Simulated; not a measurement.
# F5KRb2Tl, r2SCAN: a self-consistent calculation at fixed positions

Program: an electronic-structure code (development build), plane waves with its own PAW datasets. The cell is a crystal's, with a point defect. It was generated, and needn't be a real material.

## Input

Lengths are in Å, energies in eV and positions fractional. Keys for the starting density, mixing and convergence are left out.

```yaml
crystal:
  lattice:
    - [0.019249, 4.720979, 4.662688]
    - [4.743507, -0.006622, 4.688559]
    - [4.737474, 4.740818, -0.000589]
  atoms:
    - { symbol: F, position: [0.762993, 0.242078, 0.252497] }
    - { symbol: F, position: [0.215612, 0.762186, 0.240261] }
    - { symbol: F, position: [0.238514, 0.7671, 0.765914] }
    - { symbol: F, position: [0.221322, 0.228548, 0.767663] }
    - { symbol: F, position: [0.780788, 0.768296, 0.219122] }
    - { symbol: K, position: [0.503627, 0.520236, 0.494674] }
    - { symbol: Rb, position: [0.260846, 0.252134, 0.23563] }
    - { symbol: Rb, position: [0.735515, 0.759031, 0.755328] }
    - { symbol: Tl, position: [7.6e-05, 0.020689, 0.002004] }
kpoints:
  mp_grid: { grid: [4, 4, 4], shift: [0.5, 0.0, 0.0] }
magnetization:
  spin_polarized: false
scf:
  occupations: { method: gaussian, width: 0.0529 }
  lower_state_search: "off"
hamiltonian:
  pseudopotentials: { kind: paw }
  xc: r2scan
basis:
  ecutwfc: 500
```

## Result

- Free energy: -23612.8061 eV per cell, -2623.6451 eV per atom (its zero depends on the PAW datasets)
- Energy extrapolated to zero smearing: -23612.8000 eV per cell
- Valence electrons: 75
- k-points at the start of the run: 32
- Spin: not polarised

Electrons near each atom are the smooth valence density's integral over a sphere (radii in Å: F 0.96, K 1.40, Rb 1.40, Tl 1.40). The spheres may overlap, only waves up to 11 Å⁻¹ are summed, and the values aren't ionic charges.

| Atom | Electrons |
|---|---|
| F 1 | 6.70 |
| F 2 | 6.71 |
| F 3 | 6.69 |
| F 4 | 6.74 |
| F 5 | 6.70 |
| K 6 | 7.91 |
| Rb 7 | 7.43 |
| Rb 8 | 7.43 |
| Tl 9 | 11.37 |

Long-wave Fourier components of the smooth valence density, as its integral over the cell times exp(-iG·r), in electrons:

| h k l | d, Å | Re | Im |
|---|---|---|---|
| 0 1 0 | 5.458 | 6.55 | 6.30 |
| 0 0 1 | 5.448 | 6.91 | -7.00 |
| 1 1 1 | 5.447 | 7.01 | -7.09 |
| 1 0 0 | 5.418 | 6.95 | -6.37 |
| 1 0 1 | 4.734 | 23.9 | -2.54 |
| 0 1 1 | 4.731 | 10.5 | -0.22 |
| 1 1 0 | 4.676 | 11.0 | -1.50 |
| 1 1 2 | 3.351 | 17.0 | 0.03 |
| 1 -1 0 | 3.342 | 16.9 | -0.03 |
| 0 1 -1 | 3.336 | 17.1 | -0.98 |
| 1 2 1 | 3.335 | 5.20 | -2.16 |
| 2 1 1 | 3.317 | 17.7 | -5.48 |
| 1 0 -1 | 3.317 | 5.58 | 0.47 |
| 1 0 2 | 2.857 | 0.85 | 4.97 |

This state isn't known to be the ground state.
